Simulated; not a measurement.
# Be2HgSe4, r2SCAN: a self-consistent calculation at fixed positions

Program: an electronic-structure code (development build), plane waves with its own PAW datasets. The cell is a known structure type with other elements put in, then strained and with its atoms displaced. It was generated, and needn't be a real material.

## Input

Lengths are in Å, energies in eV and positions fractional. Keys for the starting density, mixing and convergence are left out.

```yaml
crystal:
  lattice:
    - [-0.017071, 5.586488, -0.037011]
    - [5.557408, -0.017071, 0.063055]
    - [2.711227, 2.819305, -5.307244]
  atoms:
    - { symbol: Be, position: [0.465236, 0.505557, 0.978877] }
    - { symbol: Hg, position: [0.028732, 0.082471, 0.959502] }
    - { symbol: Be, position: [0.746055, 0.25813, 0.499883] }
    - { symbol: Se, position: [0.409067, 0.420522, 0.752236] }
    - { symbol: Se, position: [0.556558, 0.144362, 0.279863] }
    - { symbol: Se, position: [0.891244, 0.852012, 0.691457] }
    - { symbol: Se, position: [0.138623, 0.628277, 0.262179] }
kpoints:
  mp_grid: { grid: [4, 4, 4], shift: [0.0, 0.0, 0.5] }
magnetization:
  spin_polarized: false
scf:
  occupations: { method: cold, width: 0.0106 }
  lower_state_search: "off"
hamiltonian:
  pseudopotentials: { kind: paw }
  xc: r2scan
basis:
  ecutwfc: 500
```

## Result

- Free energy: -35927.5722 eV per cell, -5132.5103 eV per atom (its zero depends on the PAW datasets)
- Energy extrapolated to zero smearing: -35927.5723 eV per cell
- Valence electrons: 88
- k-points at the start of the run: 32
- Spin: not polarised

Electrons near each atom are the smooth valence density's integral over a sphere (radii in Å: Be 1.31, Hg 1.40, Se 1.40). The spheres may overlap, only waves up to 11 Å⁻¹ are summed, and the values aren't ionic charges.

| Atom | Electrons |
|---|---|
| Be 1 | 2.29 |
| Hg 2 | 18.65 |
| Be 3 | 1.58 |
| Se 4 | 15.40 |
| Se 5 | 14.90 |
| Se 6 | 14.83 |
| Se 7 | 14.90 |

Long-wave Fourier components of the smooth valence density, as its integral over the cell times exp(-iG·r), in electrons:

| h k l | d, Å | Re | Im |
|---|---|---|---|
| 0 0 1 | 5.319 | 7.90 | 3.74 |
| 1 0 1 | 4.972 | 6.72 | -1.42 |
| 0 1 0 | 4.971 | 8.19 | -5.76 |
| 1 0 0 | 4.919 | 10.1 | -6.53 |
| 0 1 1 | 4.880 | 6.39 | -9.24 |
| 1 -1 0 | 3.951 | 15.6 | -2.81 |
| 1 1 1 | 3.928 | 15.7 | -5.65 |
| 1 -1 1 | 3.211 | 7.55 | 51.9 |
| 1 1 0 | 3.170 | 13.8 | 34.8 |
| 1 1 2 | 3.150 | 12.3 | -41.8 |
| 1 -1 -1 | 3.134 | 16.2 | -38.6 |
| 0 1 -1 | 3.020 | 8.80 | -7.88 |
| 1 0 2 | 3.011 | 21.5 | 1.11 |
| 1 0 -1 | 2.976 | 14.0 | -10.0 |

This state isn't known to be the ground state.
